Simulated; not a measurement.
# C7Tb4, PBE: a self-consistent calculation at fixed positions

Program: an electronic-structure code (development build), plane waves with its own PAW datasets. The cell is a crystal's, with a point defect. It was generated, and needn't be a real material.

## Input

Lengths are in Å, energies in eV and positions fractional. Keys for the starting density, mixing and convergence are left out.

```yaml
crystal:
  lattice:
    - [1.961263, 1.8915, 3.236378]
    - [5.542935, -1.789496, -3.094823]
    - [1.89284, 5.807095, -3.274409]
  atoms:
    - { symbol: C, position: [0.235961, 0.158359, 0.302283] }
    - { symbol: C, position: [0.732042, 0.648298, 0.302648] }
    - { symbol: C, position: [0.48936, 0.902336, 0.802064] }
    - { symbol: C, position: [0.500986, 0.088301, 0.195259] }
    - { symbol: C, position: [0.005736, 0.596752, 0.202156] }
    - { symbol: C, position: [0.243343, 0.35123, 0.698894] }
    - { symbol: C, position: [0.761635, 0.84693, 0.699236] }
    - { symbol: Tb, position: [0.006965, 0.005633, 0.997982] }
    - { symbol: Tb, position: [0.501219, 0.503797, 0.001219] }
    - { symbol: Tb, position: [0.740438, 0.245337, 0.502919] }
    - { symbol: Tb, position: [0.261308, 0.75399, 0.498922] }
kpoints:
  mp_grid: { grid: [4, 3, 3], shift: [0.0, 0.0, 0.0] }
magnetization:
  spin_polarized: false
scf:
  occupations: { method: fermi_dirac }
  lower_state_search: "off"
hamiltonian:
  pseudopotentials: { kind: paw }
  xc: pbe
basis:
  ecutwfc: 420
```

## Result

- Free energy: -41510.4565 eV per cell, -3773.6779 eV per atom (its zero depends on the PAW datasets)
- Energy extrapolated to zero smearing: -41508.9221 eV per cell
- Valence electrons: 104
- k-points at the start of the run: 19
- Spin: not polarised

Electrons near each atom are the smooth valence density's integral over a sphere (radii in Å: C 1.06, Tb 1.40). The spheres may overlap, only waves up to 11 Å⁻¹ are summed, and the values aren't ionic charges.

| Atom | Electrons |
|---|---|
| C 1 | 3.89 |
| C 2 | 3.99 |
| C 3 | 3.97 |
| C 4 | 3.90 |
| C 5 | 3.99 |
| C 6 | 3.32 |
| C 7 | 3.97 |
| Tb 8 | 16.80 |
| Tb 9 | 16.77 |
| Tb 10 | 16.80 |
| Tb 11 | 16.81 |

Long-wave Fourier components of the smooth valence density, as its integral over the cell times exp(-iG·r), in electrons:

| h k l | d, Å | Re | Im |
|---|---|---|---|
| 0 0 1 | 6.662 | -1.23 | -3.06 |
| 0 1 0 | 6.377 | 3.65 | 1.90 |
| 0 1 1 | 5.283 | -1.04 | 3.44 |
| 1 0 0 | 4.155 | -4.64 | -1.02 |
| 0 1 -1 | 4.137 | 1.55 | -2.25 |
| 1 0 1 | 3.820 | 0.48 | -2.71 |
| 1 -1 0 | 3.702 | 2.51 | -0.57 |
| 0 0 2 | 3.331 | 35.5 | -1.68 |
| 1 1 1 | 3.308 | -1.20 | 1.36 |
| 1 1 0 | 3.296 | 35.3 | -0.41 |
| 0 1 2 | 3.294 | -2.21 | 0.19 |
| 1 0 -1 | 3.291 | 0.63 | 1.25 |
| 1 -1 1 | 3.247 | 35.5 | 1.10 |
| 1 -1 -1 | 3.225 | 52.4 | -2.44 |

This state isn't known to be the ground state.
